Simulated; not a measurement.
# Rb2SbAgCl6, PBE with spin-orbit coupling: a self-consistent calculation at fixed positions

Program: an electronic-structure code (development build), plane waves with its own PAW datasets. The cell is a known structure type with other elements put in, then strained and with its atoms displaced. It was generated, and needn't be a real material.

## Input

Lengths are in Å, energies in eV and positions fractional. Keys for the starting density, mixing and convergence are left out.

```yaml
crystal:
  lattice:
    - [-0.035896, 5.709961, 5.222306]
    - [5.4023, 0.016634, 5.169776]
    - [5.1176, 5.37273, 0.301335]
  atoms:
    - { symbol: Rb, position: [0.255804, 0.233943, 0.246497] }
    - { symbol: Rb, position: [0.746375, 0.758953, 0.711088] }
    - { symbol: Sb, position: [0.011351, 0.964185, 0.992582] }
    - { symbol: Ag, position: [0.481443, 0.492339, 0.510097] }
    - { symbol: Cl, position: [0.747658, 0.22851, 0.278374] }
    - { symbol: Cl, position: [0.250109, 0.777652, 0.233526] }
    - { symbol: Cl, position: [0.269859, 0.73413, 0.751726] }
    - { symbol: Cl, position: [0.749356, 0.273022, 0.752377] }
    - { symbol: Cl, position: [0.23326, 0.255232, 0.777609] }
    - { symbol: Cl, position: [0.747294, 0.746042, 0.238863] }
kpoints:
  mp_grid: { grid: [3, 3, 3], shift: [0.0, 0.0, 0.0] }
magnetization:
  noncollinear: true
  spin_orbit: true
scf:
  occupations: { method: fermi_dirac, width: 0.1013 }
hamiltonian:
  pseudopotentials: { kind: paw_fr }
  xc: pbe
basis:
  ecutwfc: 420
```

## Result

- Free energy: -27104.4535 eV per cell, -2710.4454 eV per atom (its zero depends on the PAW datasets)
- Energy extrapolated to zero smearing: -27104.4533 eV per cell
- Valence electrons: 94
- k-points at the start of the run: 14
- Spin: spinor wavefunctions, with every site's spin moment under 0.01 μB

Electrons near each atom are the smooth valence density's integral over a sphere (radii in Å: Rb 1.40, Sb 1.40, Ag 1.40, Cl 1.28). The spheres may overlap, only waves up to 11 Å⁻¹ are summed, and the values aren't ionic charges.

| Atom | Electrons |
|---|---|
| Rb 1 | 7.43 |
| Rb 2 | 7.43 |
| Sb 3 | 12.88 |
| Ag 4 | 17.98 |
| Cl 5 | 6.20 |
| Cl 6 | 6.19 |
| Cl 7 | 6.26 |
| Cl 8 | 6.18 |
| Cl 9 | 6.26 |
| Cl 10 | 6.26 |

Long-wave Fourier components of the smooth valence density, as its integral over the cell times exp(-iG·r), in electrons:

| h k l | d, Å | Re | Im |
|---|---|---|---|
| 1 0 0 | 6.230 | -4.99 | -2.70 |
| 1 1 1 | 6.207 | -4.32 | 0.71 |
| 0 1 0 | 6.164 | -3.45 | 1.82 |
| 0 0 1 | 5.737 | -4.68 | 1.47 |
| 1 0 1 | 5.516 | 26.8 | -3.29 |
| 0 1 1 | 5.266 | 26.0 | -1.31 |
| 1 1 0 | 5.032 | 25.6 | 2.57 |
| 1 -1 0 | 3.932 | 26.2 | -1.64 |
| 2 1 1 | 3.853 | 25.8 | 5.66 |
| 1 2 1 | 3.735 | 24.5 | 4.93 |
| 1 1 2 | 3.696 | 24.8 | 7.27 |
| 0 1 -1 | 3.596 | 24.9 | 5.44 |
| 1 0 -1 | 3.549 | 25.1 | -1.71 |
| 2 0 1 | 3.393 | -3.46 | -2.99 |

This state isn't known to be the ground state.
